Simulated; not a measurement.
# O8Ta4, r2SCAN: a self-consistent calculation at fixed positions

Program: an electronic-structure code (development build), plane waves with its own PAW datasets. The cell is a known structure type with other elements put in, then strained and with its atoms displaced. It was generated, and needn't be a real material.

## Input

Lengths are in Å, energies in eV and positions fractional. Keys for the starting density, mixing and convergence are left out.

```yaml
crystal:
  lattice:
    - [5.567732, -0.032768, -0.311734]
    - [-0.033159, 5.557075, -0.151476]
    - [-2.981199, -0.117201, 4.871854]
  atoms:
    - { symbol: O, position: [0.452666, 0.397522, 0.248789] }
    - { symbol: O, position: [0.555033, 0.906848, 0.240763] }
    - { symbol: O, position: [0.541398, 0.604907, 0.734324] }
    - { symbol: O, position: [0.454405, 0.093714, 0.760691] }
    - { symbol: Ta, position: [0.238039, 0.11215, 0.984327] }
    - { symbol: Ta, position: [0.769297, 0.618276, 0.517151] }
    - { symbol: Ta, position: [0.764354, 0.866773, 0.02257] }
    - { symbol: Ta, position: [0.233699, 0.393061, 0.482378] }
    - { symbol: O, position: [0.998592, 0.168723, 0.170929] }
    - { symbol: O, position: [0.000784, 0.66614, 0.329496] }
    - { symbol: O, position: [0.005483, 0.848739, 0.842354] }
    - { symbol: O, position: [0.993998, 0.319026, 0.679257] }
kpoints:
  mp_grid: { grid: [4, 3, 4], shift: [0.5, 0.5, 0.0] }
magnetization:
  spin_polarized: false
scf:
  occupations: { method: fermi_dirac, width: 0.0418 }
  lower_state_search: "off"
hamiltonian:
  pseudopotentials: { kind: paw }
  xc: r2scan
basis:
  ecutwfc: 500
```

## Result

- Free energy: -44334.4250 eV per cell, -3694.5354 eV per atom (its zero depends on the PAW datasets)
- Energy extrapolated to zero smearing: -44334.4069 eV per cell
- Valence electrons: 100
- k-points at the start of the run: 24
- Spin: not polarised

Electrons near each atom are the smooth valence density's integral over a sphere (radii in Å: O 0.95, Ta 1.40). The spheres may overlap, only waves up to 11 Å⁻¹ are summed, and the values aren't ionic charges.

| Atom | Electrons |
|---|---|
| O 1 | 5.87 |
| O 2 | 5.82 |
| O 3 | 5.94 |
| O 4 | 5.77 |
| Ta 5 | 12.24 |
| Ta 6 | 11.81 |
| Ta 7 | 11.97 |
| Ta 8 | 12.06 |
| O 9 | 5.94 |
| O 10 | 5.95 |
| O 11 | 6.04 |
| O 12 | 5.85 |

Long-wave Fourier components of the smooth valence density, as the integral over the cell of the density times exp(-iG·r), in electrons:

| h k l | d, Å | Re | Im |
|---|---|---|---|
| 0 1 0 | 5.550 | 0.30 | 0.96 |
| 1 0 -1 | 4.996 | -0.74 | -0.09 |
| 0 0 1 | 4.692 | 0.64 | -0.54 |
| 1 0 0 | 4.584 | 4.42 | 0.15 |
| 1 1 -1 | 3.743 | -3.25 | -1.86 |
| 0 1 -1 | 3.687 | 28.4 | -0.58 |
| 1 -1 -1 | 3.684 | 0.63 | -1.04 |
| 1 -1 0 | 3.607 | 23.6 | 0.17 |
| 0 1 1 | 3.487 | 28.1 | 0.50 |
| 1 1 0 | 3.466 | -22.9 | -0.37 |
| 1 0 -2 | 2.847 | 3.30 | -1.58 |
| 0 2 0 | 2.775 | -0.72 | -0.20 |
| 2 0 -1 | 2.775 | 1.08 | -0.68 |
| 1 0 1 | 2.617 | 0.39 | -0.45 |

This state isn't known to be the ground state.
